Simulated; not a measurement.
# Ba2Ru2Na2H6, PBE: a self-consistent calculation at fixed positions

Program: an electronic-structure code (development build), plane waves with its own PAW datasets. The cell is a known structure type with other elements put in, then strained and with its atoms displaced. It was generated, and needn't be a real material.

## Input

Lengths are in Å, energies in eV and positions fractional. Keys for the starting density, mixing and convergence are left out.

```yaml
crystal:
  lattice:
    - [3.196302, 5.32646, 0.02216]
    - [-2.998093, 5.212025, 0.034565]
    - [-0.012432, 0.03282, 5.860645]
  atoms:
    - { symbol: Ba, position: [0.666624, 0.649087, 0.252748] }
    - { symbol: Ba, position: [0.304064, 0.326439, 0.739379] }
    - { symbol: Ru, position: [0.364308, 0.328361, 0.255976] }
    - { symbol: Ru, position: [0.666299, 0.661398, 0.753363] }
    - { symbol: Na, position: [0.989673, 0.009599, 0.99956] }
    - { symbol: Na, position: [0.976498, 0.03623, 0.498158] }
    - { symbol: H, position: [0.144428, 0.182632, 0.229925] }
    - { symbol: H, position: [0.852271, 0.311011, 0.750311] }
    - { symbol: H, position: [0.661614, 0.163292, 0.239177] }
    - { symbol: H, position: [0.861051, 0.851816, 0.735052] }
    - { symbol: H, position: [0.174462, 0.677815, 0.248457] }
    - { symbol: H, position: [0.362271, 0.830835, 0.766784] }
kpoints:
  mp_grid: { grid: [4, 4, 3], shift: [0.0, 0.5, 0.0] }
magnetization:
  spin_polarized: false
scf:
  occupations: { method: fermi_dirac }
  lower_state_search: "off"
hamiltonian:
  pseudopotentials: { kind: paw }
  xc: pbe
basis:
  ecutwfc: 420
```

## Result

- Free energy: -26723.5494 eV per cell, -2226.9624 eV per atom (its zero depends on the PAW datasets)
- Energy extrapolated to zero smearing: -26723.3795 eV per cell
- Valence electrons: 76
- k-points at the start of the run: 24
- Spin: not polarised

Electrons near each atom are the smooth valence density's integral over a sphere (radii in Å: Ba 1.40, Ru 1.40, Na 1.40, H 0.66). The spheres may overlap, only waves up to 11 Å⁻¹ are summed, and the values aren't ionic charges.

| Atom | Electrons |
|---|---|
| Ba 1 | 7.45 |
| Ba 2 | 7.44 |
| Ru 3 | 15.14 |
| Ru 4 | 15.10 |
| Na 5 | 8.36 |
| Na 6 | 8.37 |
| H 7 | 0.62 |
| H 8 | 0.66 |
| H 9 | 0.72 |
| H 10 | 0.62 |
| H 11 | 0.63 |
| H 12 | 0.69 |

Long-wave Fourier components of the smooth valence density, as its integral over the cell times exp(-iG·r), in electrons:

| h k l | d, Å | Re | Im |
|---|---|---|---|
| 0 0 1 | 5.860 | -0.63 | -0.08 |
| 1 0 0 | 5.426 | -4.81 | 2.70 |
| 1 1 0 | 5.266 | -1.54 | -1.11 |
| 0 1 0 | 5.252 | -3.99 | -3.34 |
| 1 0 1 | 3.985 | -11.0 | 2.74 |
| 1 0 -1 | 3.978 | 11.6 | -2.69 |
| 1 1 1 | 3.939 | 14.8 | -3.23 |
| 0 1 1 | 3.929 | -12.6 | 2.07 |
| 1 1 -1 | 3.896 | -14.0 | 2.42 |
| 0 1 -1 | 3.893 | 13.7 | 1.76 |
| 2 1 0 | 3.104 | 38.4 | -0.12 |
| 1 -1 0 | 3.096 | 38.4 | 1.36 |
| 1 2 0 | 3.006 | 37.6 | -1.01 |
| 0 0 2 | 2.930 | -15.9 | 0.71 |

This state isn't known to be the ground state.
